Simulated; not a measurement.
# Pb4O2F2Cl2, PBE with spin-orbit coupling: a self-consistent calculation at fixed positions

Program: an electronic-structure code (development build), plane waves with its own PAW datasets. The cell is strained, with displaced atoms. It was generated, and needn't be a real material.

## Input

Lengths are in Å, energies in eV and positions fractional. Keys for the starting density, mixing and convergence are left out.

```yaml
crystal:
  lattice:
    - [-5.662443, -0.017513, -0.046374]
    - [-0.017513, -5.601572, -0.241209]
    - [0.059588, 3.065184, 6.53477]
  atoms:
    - { symbol: Pb, position: [0.766107, 0.918036, 0.285441] }
    - { symbol: Pb, position: [0.226598, 0.397866, 0.29435] }
    - { symbol: Pb, position: [0.788779, 0.613089, 0.732495] }
    - { symbol: Pb, position: [0.232438, 0.085719, 0.694711] }
    - { symbol: O, position: [0.98873, 0.260794, 0.511453] }
    - { symbol: O, position: [0.988678, 0.774755, 0.502239] }
    - { symbol: F, position: [0.500158, 0.260018, 0.481353] }
    - { symbol: F, position: [0.498876, 0.737948, 0.474048] }
    - { symbol: Cl, position: [0.775084, 0.211607, 0.989012] }
    - { symbol: Cl, position: [0.217399, 0.769989, 0.008293] }
kpoints:
  mp_grid: { grid: [3, 4, 3], shift: [0.0, 0.5, 0.0] }
magnetization:
  noncollinear: true
  spin_orbit: true
scf:
  occupations: { method: fermi_dirac }
hamiltonian:
  pseudopotentials: { kind: paw_fr }
  xc: pbe
basis:
  ecutwfc: 420
```

## Result

- Free energy: -52694.2881 eV per cell, -5269.4288 eV per atom (its zero depends on the PAW datasets)
- Energy extrapolated to zero smearing: -52694.2881 eV per cell
- Valence electrons: 96
- k-points at the start of the run: 18
- Spin: spinor wavefunctions, with every site's spin moment under 0.01 μB

Electrons near each atom are the smooth valence density's integral over a sphere (radii in Å: Pb 1.40, O 0.95, F 0.96, Cl 1.28). The spheres may overlap, only waves up to 11 Å⁻¹ are summed, and the values aren't ionic charges.

| Atom | Electrons |
|---|---|
| Pb 1 | 11.92 |
| Pb 2 | 11.89 |
| Pb 3 | 11.89 |
| Pb 4 | 11.96 |
| O 5 | 5.64 |
| O 6 | 5.62 |
| F 7 | 6.70 |
| F 8 | 6.69 |
| Cl 9 | 6.19 |
| Cl 10 | 6.19 |

Long-wave Fourier components of the smooth valence density, as its integral over the cell times exp(-iG·r), in electrons:

| h k l | d, Å | Re | Im |
|---|---|---|---|
| 0 0 1 | 6.396 | -23.5 | -1.30 |
| 1 0 0 | 5.662 | 6.88 | 0.64 |
| 0 1 -1 | 5.285 | 2.05 | 2.00 |
| 0 1 0 | 4.969 | 3.41 | 0.40 |
| 1 0 -1 | 4.273 | 3.07 | -1.06 |
| 1 0 1 | 4.207 | 1.61 | 5.25 |
| 1 1 -1 | 3.886 | -15.0 | 1.75 |
| 1 -1 1 | 3.842 | 15.3 | -0.43 |
| 1 -1 0 | 3.737 | 11.9 | 0.44 |
| 1 1 0 | 3.732 | -10.9 | 1.92 |
| 0 1 -2 | 3.536 | 1.75 | 2.34 |
| 0 1 1 | 3.260 | -0.66 | 1.43 |
| 0 0 2 | 3.198 | 0.09 | 3.25 |
| 1 1 -2 | 3.021 | 35.0 | -0.03 |

This state isn't known to be the ground state.
